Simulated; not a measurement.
# F6MnRb2Na, PBE +U: a self-consistent calculation at fixed positions

Program: an electronic-structure code (development build), plane waves with its own PAW datasets. The cell is strained, with displaced atoms. It was generated, and needn't be a real material. It carries a charge of -1 e.

## Input

Lengths are in Å, energies in eV and positions fractional. Keys for the starting density, mixing and convergence are left out.

```yaml
crystal:
  lattice:
    - [-0.13376, 5.824913, -0.009725]
    - [5.87042, -0.13376, -0.01396]
    - [2.878549, 2.852696, -4.283382]
  atoms:
    - { symbol: F, position: [0.221584, 0.211073, 0.573339] }
    - { symbol: F, position: [0.779585, 0.766979, 0.461701] }
    - { symbol: Mn, position: [0.003083, 0.001288, 0.020201] }
    - { symbol: Rb, position: [0.685216, 0.251725, 0.559555] }
    - { symbol: Rb, position: [0.281223, 0.743111, 0.491202] }
    - { symbol: F, position: [0.200903, 0.190952, 0.034939] }
    - { symbol: F, position: [0.206079, 0.835196, 0.990023] }
    - { symbol: F, position: [0.769828, 0.76394, 0.00136] }
    - { symbol: F, position: [0.752719, 0.225979, 0.012606] }
    - { symbol: Na, position: [0.516281, 0.533364, 0.95927] }
kpoints:
  mp_grid: { grid: [4, 4, 4], shift: [0.0, 0.5, 0.0] }
magnetization:
  spin_polarized: true
scf:
  occupations: { method: fermi_dirac, width: 0.0655 }
hamiltonian:
  pseudopotentials: { kind: paw }
  xc: pbe
  hubbard:
    projectors: all-electron-ortho-atomic
    sites: [{ species: Mn, l: d, u_eff: 1.68 }]
total_charge: -1
basis:
  ecutwfc: 420
```

## Result

- Free energy: -16767.1734 eV per cell, -1676.7173 eV per atom (its zero depends on the PAW datasets)
- Energy extrapolated to zero smearing: -16767.1654 eV per cell
- Valence electrons: 85
- k-points at the start of the run: 32
- Spin: collinear
- Total spin moment of the cell: about 4.9 μB

Electrons near each atom are the smooth valence density's integral over a sphere (radii in Å: F 0.96, Mn 1.40, Rb 1.40, Na 1.40). The spheres may overlap, only waves up to 11 Å⁻¹ are summed, and the values aren't ionic charges. The spin moments are the program's own, from other spheres that don't overlap.

| Atom | Electrons | Spin moment, μB |
|---|---|---|
| F 1 | 6.77 | 0.05 |
| F 2 | 6.80 | 0.06 |
| Mn 3 | 17.70 | 3.20 |
| Rb 4 | 7.54 | 0.01 |
| Rb 5 | 7.51 | 0.01 |
| F 6 | 6.94 | 0.07 |
| F 7 | 7.01 | 0.07 |
| F 8 | 6.76 | 0.04 |
| F 9 | 6.75 | 0.04 |
| Na 10 | 8.54 | 0.01 |

Eigenvalues of the Hubbard occupation matrices (spin up; spin down):

- Mn 3 3d: 0.87 0.97 0.99 0.99 0.99; 0.07 0.07 0.09 0.14 0.18

Long-wave Fourier components of the smooth valence density, as the integral over the cell of the density times exp(-iG·r), in electrons:

| h k l | d, Å | Re | Im |
|---|---|---|---|
| 0 1 1 | 4.847 | 15.1 | -3.20 |
| 0 1 0 | 4.825 | 14.2 | 1.19 |
| 1 0 1 | 4.818 | 12.3 | -2.88 |
| 1 0 0 | 4.802 | 8.15 | 0.74 |
| 0 0 1 | 4.271 | 21.2 | 1.96 |
| 1 -1 0 | 4.229 | 23.2 | -5.36 |
| 1 1 1 | 4.040 | 21.0 | -4.63 |
| 1 -1 -1 | 3.007 | 14.9 | -0.96 |
| 1 -1 1 | 3.004 | 16.4 | -2.42 |
| 1 1 2 | 2.944 | 14.3 | -2.44 |
| 0 2 1 | 2.933 | 17.0 | -1.54 |
| 1 1 0 | 2.927 | 15.1 | -4.99 |
| 2 0 1 | 2.910 | 14.7 | -5.47 |
| 0 1 2 | 2.567 | -2.45 | -3.10 |

This state isn't known to be the ground state.
